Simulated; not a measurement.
# Ca2Sb2Cu2, PBE: a self-consistent calculation at fixed positions

Program: an electronic-structure code (development build), plane waves with its own PAW datasets. The cell is strained, with displaced atoms. It was generated, and needn't be a real material.

## Input

Lengths are in Å, energies in eV and positions fractional. Keys for the starting density, mixing and convergence are left out.

```yaml
crystal:
  lattice:
    - [4.529982, -0.100762, 0.035573]
    - [-2.352254, 3.898487, -0.021162]
    - [0.065103, -0.007134, 8.59886]
  atoms:
    - { symbol: Ca, position: [0.953613, 0.98772, 0.993636] }
    - { symbol: Ca, position: [0.023193, 0.000389, 0.504257] }
    - { symbol: Sb, position: [0.335032, 0.710584, 0.737134] }
    - { symbol: Sb, position: [0.687925, 0.293457, 0.239623] }
    - { symbol: Cu, position: [0.396504, 0.695546, 0.249934] }
    - { symbol: Cu, position: [0.651194, 0.321867, 0.735523] }
kpoints:
  mp_grid: { grid: [5, 5, 2], shift: [0.5, 0.0, 0.5] }
magnetization:
  spin_polarized: false
scf:
  occupations: { method: fermi_dirac, width: 0.0303 }
  lower_state_search: "off"
hamiltonian:
  pseudopotentials: { kind: paw }
  xc: pbe
basis:
  ecutwfc: 420
```

## Result

- Free energy: -29856.3596 eV per cell, -4976.0599 eV per atom (its zero depends on the PAW datasets)
- Energy extrapolated to zero smearing: -29856.3595 eV per cell
- Valence electrons: 88
- k-points at the start of the run: 25
- Spin: not polarised

Electrons near each atom are the smooth valence density's integral over a sphere (radii in Å: Ca 1.40, Sb 1.40, Cu 1.40). The spheres may overlap, only waves up to 11 Å⁻¹ are summed, and the values aren't ionic charges.

| Atom | Electrons |
|---|---|
| Ca 1 | 8.38 |
| Ca 2 | 8.37 |
| Sb 3 | 13.32 |
| Sb 4 | 13.31 |
| Cu 5 | 18.59 |
| Cu 6 | 18.58 |

Long-wave Fourier components of the smooth valence density, as the integral over the cell of the density times exp(-iG·r), in electrons:

| h k l | d, Å | Re | Im |
|---|---|---|---|
| 0 0 1 | 8.598 | -1.88 | 0.49 |
| 0 0 2 | 4.299 | -41.1 | -6.15 |
| 1 -1 0 | 3.980 | -15.6 | 2.67 |
| 0 1 0 | 3.845 | -4.50 | 1.26 |
| 1 0 0 | 3.826 | -18.6 | 4.98 |
| 1 -1 1 | 3.631 | 15.8 | 1.09 |
| 1 -1 -1 | 3.592 | -14.5 | 4.03 |
| 1 0 1 | 3.512 | -3.32 | 5.37 |
| 0 1 -1 | 3.512 | -8.53 | 1.23 |
| 0 1 1 | 3.509 | 9.74 | -0.52 |
| 1 0 -1 | 3.480 | 4.91 | 0.40 |
| 1 -1 2 | 2.941 | 32.7 | 1.65 |
| 1 -1 -2 | 2.900 | 36.6 | -4.90 |
| 1 0 2 | 2.876 | 39.3 | 0.16 |

This state isn't known to be the ground state.
